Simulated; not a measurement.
# Si2Ag2Tb2, a composed functional: a self-consistent calculation at fixed positions

Program: an electronic-structure code (development build), plane waves with its own PAW datasets. The cell is a known structure type with other elements put in, at an estimated volume. It was generated, and needn't be a real material.

## Input

Lengths are in Å, energies in eV and positions fractional. Keys for the starting density, mixing and convergence are left out.

```yaml
crystal:
  lattice:
    - [2.204544, 3.818383, 0.0]
    - [-2.204544, 3.818383, 0.0]
    - [0.0, 0.0, 7.637733]
  atoms:
    - { symbol: Si, position: [0.3333, 0.3334, 0.4582] }
    - { symbol: Si, position: [0.6666, 0.6667, 0.9582] }
    - { symbol: Ag, position: [0.3333, 0.3334, 0.0014] }
    - { symbol: Ag, position: [0.6666, 0.6667, 0.5014] }
    - { symbol: Tb, position: [0.0, 0.0, 0.25] }
    - { symbol: Tb, position: [0.0, 0.0, 0.75] }
kpoints:
  mp_grid: { grid: [3, 3, 1], shift: [0, 0, 0] }
magnetization:
  spin_polarized: false
scf:
  occupations: { method: fermi_dirac }
hamiltonian:
  pseudopotentials: { kind: paw }
  xc:
    exchange: pbe
    correlation: pbe
    exx: { coeff: 0.139, omega: 0.145 }
basis:
  ecutwfc: 420
```

## Result

The hybrid ran on the mesh above. Its free energy and density were then corrected to a 5×5×3 mesh, by adding the change that a PBE run showed between the two meshes.

- Free energy: -36336.3490 eV per cell, -6056.0582 eV per atom (its zero depends on the PAW datasets)
- Valence electrons: 84
- k-points at the start of the run: 4
- Spin: not polarised

Electrons near each atom are the smooth valence density's integral over a sphere (radii in Å: Si 1.40, Ag 1.40, Tb 1.40). The spheres may overlap, only waves up to 11 Å⁻¹ are summed, and the values aren't ionic charges.

| Atom | Electrons |
|---|---|
| Si 1 | 3.35 |
| Si 2 | 3.35 |
| Ag 3 | 18.28 |
| Ag 4 | 18.28 |
| Tb 5 | 16.72 |
| Tb 6 | 16.72 |

Long-wave Fourier components of the smooth valence density, as the integral over the cell of the density times exp(-iG·r), in electrons:

| h k l | d, Å | Re | Im |
|---|---|---|---|
| 0 0 2 | 3.819 | 5.29 | 1.46 |
| 1 1 0 | 3.818 | 10.5 | 0.00 |
| 0 1 0 | 3.818 | 10.5 | 0.01 |
| 1 0 0 | 3.818 | 10.5 | -0.01 |
| 1 1 1 | 3.415 | 0.95 | 21.3 |
| 1 1 -1 | 3.415 | -0.95 | 21.3 |
| 0 1 1 | 3.415 | -0.96 | -21.3 |
| 0 1 -1 | 3.415 | 0.95 | -21.3 |
| 1 0 1 | 3.415 | -0.95 | -21.3 |
| 1 0 -1 | 3.415 | 0.96 | -21.3 |
| 1 1 2 | 2.700 | -33.4 | -0.19 |
| 1 1 -2 | 2.700 | -33.4 | 0.19 |
| 0 1 2 | 2.700 | -33.4 | -0.18 |
| 0 1 -2 | 2.700 | -33.4 | 0.19 |

This state isn't known to be the ground state. Spin polarisation was switched off, and a magnetic state may lie much lower.
